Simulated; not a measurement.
# Ca2Ni6O8, PBE +U: a self-consistent calculation at fixed positions

Program: an electronic-structure code (development build), plane waves with its own PAW datasets. The cell is a known structure type with other elements put in, at an estimated volume. It was generated, and needn't be a real material.

## Input

Lengths are in Å, energies in eV and positions fractional. Keys for the starting density, mixing and convergence are left out.

```yaml
crystal:
  lattice:
    - [5.476146, 0.0, 0.0]
    - [0.0, 5.476146, 0.0]
    - [0.0, 0.0, 5.476146]
  atoms:
    - { symbol: Ca, position: [0.0, 0.0, 0.0] }
    - { symbol: Ca, position: [0.5, 0.5, 0.5] }
    - { symbol: Ni, position: [0.25, 0.0, 0.5] }
    - { symbol: Ni, position: [0.5, 0.75, 0.0] }
    - { symbol: Ni, position: [0.75, 0.0, 0.5] }
    - { symbol: Ni, position: [0.5, 0.25, 0.0] }
    - { symbol: Ni, position: [0.0, 0.5, 0.75] }
    - { symbol: Ni, position: [0.0, 0.5, 0.25] }
    - { symbol: O, position: [0.25, 0.25, 0.25] }
    - { symbol: O, position: [0.25, 0.75, 0.75] }
    - { symbol: O, position: [0.75, 0.75, 0.25] }
    - { symbol: O, position: [0.75, 0.25, 0.75] }
    - { symbol: O, position: [0.75, 0.75, 0.75] }
    - { symbol: O, position: [0.75, 0.25, 0.25] }
    - { symbol: O, position: [0.25, 0.25, 0.75] }
    - { symbol: O, position: [0.25, 0.75, 0.25] }
kpoints:
  mp_grid: { grid: [4, 4, 4], shift: [0.0, 0.0, 0.0] }
magnetization:
  spin_polarized: true
scf:
  occupations: { method: fermi_dirac }
hamiltonian:
  pseudopotentials: { kind: paw }
  xc: pbe
  hubbard:
    projectors: all-electron-ortho-atomic
    sites: [{ species: Ni, l: d, u_eff: 6.2 }]
basis:
  ecutwfc: 420
```

## Result

- Free energy: -43200.7726 eV per cell, -2700.0483 eV per atom (its zero depends on the PAW datasets)
- Energy extrapolated to zero smearing: -43200.7726 eV per cell
- Valence electrons: 176
- k-points at the start of the run: 36 (the crystal's symmetry wasn't imposed)
- Spin: collinear
- Total spin moment of the cell: about 0.0 μB

Electrons near each atom are the smooth valence density's integral over a sphere (radii in Å: Ca 1.40, Ni 1.38, O 0.95). The spheres may overlap, only waves up to 11 Å⁻¹ are summed, and the values aren't ionic charges. The spin moments are the program's own, from other spheres that don't overlap.

| Atom | Electrons | Spin moment, μB |
|---|---|---|
| Ca 1 | 8.79 | 0.00 |
| Ca 2 | 8.79 | 0.00 |
| Ni 3 | 18.07 | 0.00 |
| Ni 4 | 18.07 | 0.00 |
| Ni 5 | 18.07 | 0.00 |
| Ni 6 | 18.07 | 0.00 |
| Ni 7 | 18.07 | 0.00 |
| Ni 8 | 18.07 | 0.00 |
| O 9 | 5.72 | 0.00 |
| O 10 | 5.72 | 0.00 |
| O 11 | 5.72 | -0.01 |
| O 12 | 5.72 | 0.00 |
| O 13 | 5.72 | 0.00 |
| O 14 | 5.72 | 0.00 |
| O 15 | 5.72 | -0.01 |
| O 16 | 5.72 | 0.00 |

Long-wave Fourier components of the smooth valence density, as its integral over the cell times exp(-iG·r), in electrons:

| h k l | d, Å | Re | Im |
|---|---|---|---|
| 0 1 1 | 3.872 | -16.1 | 0.00 |
| 0 1 -1 | 3.872 | -16.1 | 0.00 |
| 1 0 1 | 3.872 | -16.1 | 0.00 |
| 1 0 -1 | 3.872 | -16.1 | 0.00 |
| 1 1 0 | 3.872 | -16.1 | 0.00 |
| 1 -1 0 | 3.872 | -16.1 | 0.00 |
| 0 0 2 | 2.738 | 2.87 | 0.00 |
| 0 2 0 | 2.738 | 2.87 | 0.00 |
| 2 0 0 | 2.738 | 2.87 | 0.00 |
| 0 1 2 | 2.449 | 48.5 | 0.00 |
| 0 1 -2 | 2.449 | 48.5 | 0.00 |
| 0 2 1 | 2.449 | -48.5 | 0.00 |
| 0 2 -1 | 2.449 | -48.4 | 0.00 |
| 1 0 2 | 2.449 | -48.5 | 0.00 |

This state isn't known to be the ground state.
